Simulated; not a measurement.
# O4Li2Cu2, r2SCAN +U: a self-consistent calculation at fixed positions

Program: an electronic-structure code (development build), plane waves with its own PAW datasets. The cell is a known structure type with other elements put in, at an estimated volume. It was generated, and needn't be a real material.

## Input

Lengths are in Å, energies in eV and positions fractional. Keys for the starting density, mixing and convergence are left out.

```yaml
crystal:
  lattice:
    - [3.81351566, -0.03106874, 2.94015501]
    - [1.27129561, 4.85525171, 0.0]
    - [1.27299821, 0.03106874, -2.94015501]
  atoms:
    - { symbol: O, position: [0.1725, 0.23, 0.2525] }
    - { symbol: O, position: [0.6725, 0.23, 0.7525] }
    - { symbol: O, position: [0.3275, 0.77, 0.2475] }
    - { symbol: O, position: [0.8275, 0.77, 0.7475] }
    - { symbol: Li, position: [0.25, 0.5, 0.75] }
    - { symbol: Li, position: [0.75, 0.5, 0.25] }
    - { symbol: Cu, position: [0.0, 0.0, 0.0] }
    - { symbol: Cu, position: [0.5, 0.0, 0.5] }
kpoints:
  mp_grid: { grid: [4, 4, 6], shift: [0.0, 0.5, 0.0] }
magnetization:
  spin_polarized: true
scf:
  occupations: { method: fermi_dirac, width: 0.094 }
hamiltonian:
  pseudopotentials: { kind: paw }
  xc: r2scan
  hubbard:
    projectors: all-electron-ortho-atomic
    sites: [{ species: Cu, l: d, u: 7.76, j: 0.78 }]
basis:
  ecutwfc: 500
```

## Result

- Free energy: -15941.2769 eV per cell, -1992.6596 eV per atom (its zero depends on the PAW datasets)
- Energy extrapolated to zero smearing: -15941.2769 eV per cell
- Valence electrons: 68
- k-points at the start of the run: 48
- Spin: collinear, with every site's spin moment under 0.01 μB

Electrons near each atom are the smooth valence density's integral over a sphere (radii in Å: O 0.95, Li 1.40, Cu 1.40). The spheres may overlap, only waves up to 11 Å⁻¹ are summed, and the values aren't ionic charges.

| Atom | Electrons |
|---|---|
| O 1 | 5.85 |
| O 2 | 5.85 |
| O 3 | 5.85 |
| O 4 | 5.85 |
| Li 5 | 3.03 |
| Li 6 | 3.03 |
| Cu 7 | 21.36 |
| Cu 8 | 21.36 |

Long-wave Fourier components of the smooth valence density, as its integral over the cell times exp(-iG·r), in electrons:

| h k l | d, Å | Re | Im |
|---|---|---|---|
| 0 1 0 | 4.855 | 31.6 | 0.00 |
| 1 0 -1 | 2.940 | 40.3 | 0.00 |
| 1 -1 -1 | 2.527 | 24.0 | 0.00 |
| 1 1 -1 | 2.503 | 38.6 | 0.00 |
| 0 2 0 | 2.428 | 14.4 | 0.00 |
| 1 1 1 | 2.272 | 13.6 | 0.00 |
| 2 0 0 | 2.272 | 13.6 | 0.00 |
| 1 0 1 | 2.268 | 15.4 | 0.00 |
| 2 1 0 | 2.267 | 15.4 | 0.00 |
| 1 2 1 | 1.897 | 33.4 | 0.00 |
| 2 -1 0 | 1.897 | 33.4 | 0.00 |
| 1 -1 1 | 1.890 | 22.7 | 0.00 |
| 2 2 0 | 1.889 | 22.7 | 0.00 |
| 1 -2 -1 | 1.882 | 8.07 | 0.00 |

This state isn't known to be the ground state.
